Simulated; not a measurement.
# WGe2, a composed functional: a self-consistent calculation at fixed positions

Program: an electronic-structure code (development build), plane waves with its own PAW datasets. The cell matches entry 1539031 of the Crystallography Open Database, at 0.970 times its volume per atom.

## Input

Lengths are in Å, energies in eV and positions fractional. Keys for the starting density, mixing and convergence are left out.

```yaml
crystal:
  lattice:
    - [-1.64301083, 1.64301083, 4.41435441]
    - [1.64301083, -1.64301083, 4.41435441]
    - [1.64301083, 1.64301083, -4.41435441]
  atoms:
    - { symbol: W, position: [0.0, 0.0, 0.0], spin: 1.0 }
    - { symbol: Ge, position: [0.333, 0.333, 0.0] }
    - { symbol: Ge, position: [0.667, 0.667, 0.0] }
kpoints:
  mp_grid: { grid: [4, 4, 5], shift: [0, 0, 0] }
magnetization:
  spin_polarized: true
scf:
  occupations: { method: cold, width: 0.0198 }
hamiltonian:
  pseudopotentials: { kind: paw }
  xc: { preset: r2scan0, exx: 0.063 }
basis:
  ecutwfc: 500
```

## Result

The hybrid ran on the mesh above. Its free energy and density were then corrected to a 6×6×8 mesh, by adding the change that an r2SCAN run showed between the two meshes.

- Free energy: -19000.8495 eV per cell, -6333.6165 eV per atom (its zero depends on the PAW datasets)
- Valence electrons: 42
- k-points at the start of the run: 27
- Spin: collinear, with every site's spin moment under 0.01 μB

Electrons near each atom are the smooth valence density's integral over a sphere (radii in Å: W 1.40, Ge 1.40). The spheres may overlap, only waves up to 11 Å⁻¹ are summed, and the values aren't ionic charges.

| Atom | Electrons |
|---|---|
| W 1 | 12.37 |
| Ge 2 | 13.16 |
| Ge 3 | 13.16 |

Long-wave Fourier components of the smooth valence density, as its integral over the cell times exp(-iG·r), in electrons:

| h k l | d, Å | Re | Im |
|---|---|---|---|
| 1 1 -1 | 4.414 | -1.37 | 0.00 |
| 0 1 0 | 3.080 | -2.24 | 0.00 |
| 0 1 -1 | 3.080 | -2.24 | 0.00 |
| 1 0 0 | 3.080 | -2.24 | 0.00 |
| 1 0 -1 | 3.080 | -2.24 | 0.00 |
| 0 0 1 | 2.324 | 21.4 | 0.00 |
| 1 -1 0 | 2.324 | 21.4 | 0.00 |
| 2 2 -2 | 2.207 | -3.18 | 0.00 |
| 1 2 -2 | 2.192 | 20.2 | 0.00 |
| 1 2 -1 | 2.192 | 20.2 | 0.00 |
| 2 1 -2 | 2.192 | 20.2 | 0.00 |
| 2 1 -1 | 2.192 | 20.2 | 0.00 |
| 0 2 -1 | 2.056 | -3.44 | 0.00 |
| 1 1 0 | 2.056 | -3.45 | 0.00 |

This state isn't known to be the ground state.
